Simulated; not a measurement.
# YbOsPtSi2, a composed functional: a self-consistent calculation at fixed positions

Program: an electronic-structure code (development build), plane waves with its own PAW datasets. The cell is a crystal's, with a point defect. It was generated, and needn't be a real material.

## Input

Lengths are in Å, energies in eV and positions fractional. Keys for the starting density, mixing and convergence are left out.

```yaml
crystal:
  lattice:
    - [0.037659, 4.238043, -0.008343]
    - [4.146775, 0.037659, -0.080153]
    - [2.185863, 2.147598, -4.994198]
  atoms:
    - { symbol: Yb, position: [0.933565, 0.971507, 0.021786] }
    - { symbol: Os, position: [0.80645, 0.302066, 0.446213] }
    - { symbol: Pt, position: [0.244868, 0.771213, 0.517325] }
    - { symbol: Si, position: [0.387779, 0.391844, 0.259849] }
    - { symbol: Si, position: [0.657225, 0.637392, 0.747853] }
kpoints:
  mp_grid: { grid: [5, 5, 4], shift: [0.5, 0.0, 0.5] }
magnetization:
  spin_polarized: false
scf:
  occupations: { method: fermi_dirac, width: 0.0215 }
  lower_state_search: standard
hamiltonian:
  pseudopotentials: { kind: paw }
  xc: { exchange: r2scan, correlation: pbe }
basis:
  ecutwfc: 500
```

## Result

- Free energy: -39015.3677 eV per cell, -7803.0735 eV per atom (its zero depends on the PAW datasets)
- Energy extrapolated to zero smearing: -39015.3650 eV per cell
- Valence electrons: 66
- k-points at the start of the run: 50
- Spin: not polarised

Electrons near each atom are the smooth valence density's integral over a sphere (radii in Å: Yb 1.40, Os 1.40, Pt 1.40, Si 1.40). The spheres may overlap, only waves up to 11 Å⁻¹ are summed, and the values aren't ionic charges.

| Atom | Electrons |
|---|---|
| Yb 1 | 22.08 |
| Os 2 | 15.11 |
| Pt 3 | 17.30 |
| Si 4 | 4.17 |
| Si 5 | 3.77 |

Long-wave Fourier components of the smooth valence density, as its integral over the cell times exp(-iG·r), in electrons:

| h k l | d, Å | Re | Im |
|---|---|---|---|
| 0 0 1 | 4.947 | -6.84 | -5.48 |
| 1 0 1 | 3.900 | 16.2 | 7.47 |
| 1 0 0 | 3.890 | 19.1 | 5.46 |
| 0 1 1 | 3.875 | 12.8 | -0.32 |
| 0 1 0 | 3.771 | 13.7 | 5.84 |
| 1 1 1 | 2.990 | -2.48 | 12.1 |
| 1 -1 0 | 2.937 | -1.71 | 2.21 |
| 0 1 2 | 2.630 | 22.0 | 0.03 |
| 1 0 2 | 2.607 | 11.6 | 0.08 |
| 1 0 -1 | 2.598 | 7.45 | 11.1 |
| 1 1 2 | 2.593 | 30.7 | 1.76 |
| 1 -1 -1 | 2.553 | 29.4 | 5.26 |
| 0 1 -1 | 2.534 | 19.1 | 1.24 |
| 1 1 0 | 2.525 | 26.8 | 2.66 |

This state isn't known to be the ground state.
